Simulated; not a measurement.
# Gd4Si4, a composed functional: a self-consistent calculation at fixed positions

Program: an electronic-structure code (development build), plane waves with its own PAW datasets. The cell is strained, with displaced atoms. It was generated, and needn't be a real material.

## Input

Lengths are in Å, energies in eV and positions fractional. Keys for the starting density, mixing and convergence are left out.

```yaml
crystal:
  lattice:
    - [8.050941, 0.183844, -0.132744]
    - [0.088959, 4.071734, -0.012029]
    - [-0.095783, -0.017938, 5.867213]
  atoms:
    - { symbol: Gd, position: [0.182469, 0.245309, 0.383577] }
    - { symbol: Gd, position: [0.320364, 0.72537, 0.876442] }
    - { symbol: Gd, position: [0.692449, 0.257468, 0.120345] }
    - { symbol: Gd, position: [0.812609, 0.75848, 0.588182] }
    - { symbol: Si, position: [0.55461, 0.27391, 0.634966] }
    - { symbol: Si, position: [0.944679, 0.716647, 0.133753] }
    - { symbol: Si, position: [0.057885, 0.24882, 0.85899] }
    - { symbol: Si, position: [0.47073, 0.72172, 0.384682] }
kpoints:
  mp_grid: { grid: [3, 5, 3], shift: [0.0, 0.5, 0.0] }
magnetization:
  spin_polarized: false
scf:
  occupations: { method: methfessel_paxton, width: 0.1205 }
  lower_state_search: "off"
hamiltonian:
  pseudopotentials: { kind: paw }
  xc: { exchange: { pbe: 0.8, rpbe: 0.2 }, correlation: lyp }
basis:
  ecutwfc: 420
```

## Result

- Free energy: -39830.8380 eV per cell, -4978.8547 eV per atom (its zero depends on the PAW datasets)
- Energy extrapolated to zero smearing: -39830.8616 eV per cell
- Valence electrons: 88
- k-points at the start of the run: 23
- Spin: not polarised

Electrons near each atom are the smooth valence density's integral over a sphere (radii in Å: Gd 1.40, Si 1.40). The spheres may overlap, only waves up to 11 Å⁻¹ are summed, and the values aren't ionic charges.

| Atom | Electrons |
|---|---|
| Gd 1 | 15.85 |
| Gd 2 | 15.87 |
| Gd 3 | 15.90 |
| Gd 4 | 15.90 |
| Si 5 | 3.40 |
| Si 6 | 3.32 |
| Si 7 | 3.26 |
| Si 8 | 3.37 |

Long-wave Fourier components of the smooth valence density, as its integral over the cell times exp(-iG·r), in electrons:

| h k l | d, Å | Re | Im |
|---|---|---|---|
| 1 0 0 | 8.042 | 0.08 | 1.21 |
| 0 0 1 | 5.865 | -2.68 | -1.59 |
| 1 0 -1 | 4.814 | -13.4 | 0.71 |
| 1 0 1 | 4.667 | -7.40 | -3.13 |
| 0 1 0 | 4.069 | -2.73 | -0.20 |
| 2 0 0 | 4.021 | -29.1 | 0.26 |
| 1 1 0 | 3.697 | 1.25 | -0.04 |
| 1 -1 0 | 3.567 | 2.01 | 2.52 |
| 2 0 -1 | 3.368 | 19.8 | -1.01 |
| 0 1 -1 | 3.351 | 22.7 | -1.08 |
| 0 1 1 | 3.335 | -27.3 | -2.09 |
| 2 0 1 | 3.267 | -18.1 | 2.05 |
| 1 1 -1 | 3.155 | 30.5 | -2.00 |
| 1 1 1 | 3.101 | 27.8 | 1.84 |

A later search on this cell and these settings reached a state 1.1 meV per atom lower, so the state above isn't the ground state.
